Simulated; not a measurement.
# Cr2H2Ge2Ca2, r2SCAN: a self-consistent calculation at fixed positions

Program: an electronic-structure code (development build), plane waves with its own PAW datasets. The cell is a known structure type with other elements put in, at an estimated volume. It was generated, and needn't be a real material.

## Input

Lengths are in Å, energies in eV and positions fractional. Keys for the starting density, mixing and convergence are left out.

```yaml
crystal:
  lattice:
    - [1.99348928, 3.45282033, 0.0]
    - [-3.98697855, 6.90564066, 0.0]
    - [0.0, 0.0, 4.60996514]
  atoms:
    - { symbol: Cr, position: [0.6667, 0.3333, 0.5652], spin: 3.0 }
    - { symbol: Cr, position: [0.6667, 0.8333, 0.5652], spin: 3.0 }
    - { symbol: H, position: [0.6667, 0.3333, 0.9293], spin: 0.0 }
    - { symbol: H, position: [0.6667, 0.8333, 0.9293], spin: 0.0 }
    - { symbol: Ge, position: [0.3333, 0.1667, 0.4243], spin: 0.0 }
    - { symbol: Ge, position: [0.3333, 0.6667, 0.4243], spin: 0.0 }
    - { symbol: Ca, position: [0.0, 0.0, 0.0], spin: 0.0 }
    - { symbol: Ca, position: [0.0, 0.5, 0.0], spin: 0.0 }
kpoints:
  mp_grid: { grid: [5, 3, 4], shift: [0.0, 0.5, 0.5] }
magnetization:
  spin_polarized: true
scf:
  occupations: { method: fermi_dirac }
hamiltonian:
  pseudopotentials: { kind: paw }
  xc: r2scan
basis:
  ecutwfc: 500
```

## Result

- Free energy: -19048.4608 eV per cell, -2381.0576 eV per atom (its zero depends on the PAW datasets)
- Energy extrapolated to zero smearing: -19048.4309 eV per cell
- Valence electrons: 78
- k-points at the start of the run: 30
- Spin: collinear
- Total spin moment of the cell: about 6.0 μB

Electrons near each atom are the smooth valence density's integral over a sphere (radii in Å: Cr 1.40, H 0.66, Ge 1.40, Ca 1.40). The spheres may overlap, only waves up to 11 Å⁻¹ are summed, and the values aren't ionic charges. The spin moments are the program's own, from other spheres that don't overlap.

| Atom | Electrons | Spin moment, μB |
|---|---|---|
| Cr 1 | 13.50 | 2.22 |
| Cr 2 | 13.50 | 2.22 |
| H 3 | 0.71 | -0.03 |
| H 4 | 0.71 | -0.03 |
| Ge 5 | 13.31 | -0.19 |
| Ge 6 | 13.31 | -0.19 |
| Ca 7 | 8.51 | 0.01 |
| Ca 8 | 8.51 | 0.01 |

Long-wave Fourier components of the smooth valence density, as its integral over the cell times exp(-iG·r), in electrons:

| h k l | d, Å | Re | Im |
|---|---|---|---|
| 0 0 1 | 4.610 | -25.9 | -0.85 |
| 0 2 0 | 3.453 | -9.03 | 0.86 |
| 1 2 0 | 3.453 | -9.00 | -0.86 |
| 1 0 0 | 3.453 | -9.00 | 0.86 |
| 0 2 1 | 2.764 | 12.1 | 1.63 |
| 0 2 -1 | 2.764 | 40.1 | 0.96 |
| 1 2 1 | 2.764 | 40.1 | -0.96 |
| 1 2 -1 | 2.764 | 12.1 | -1.63 |
| 1 0 1 | 2.764 | 12.1 | 1.63 |
| 1 0 -1 | 2.764 | 40.1 | 0.96 |
| 0 0 2 | 2.305 | 29.3 | 3.10 |
| 1 4 0 | 1.994 | 35.7 | 0.00 |
| 1 -2 0 | 1.994 | 35.7 | 0.00 |
| 2 2 0 | 1.994 | 35.7 | 0.00 |

This state isn't known to be the ground state.
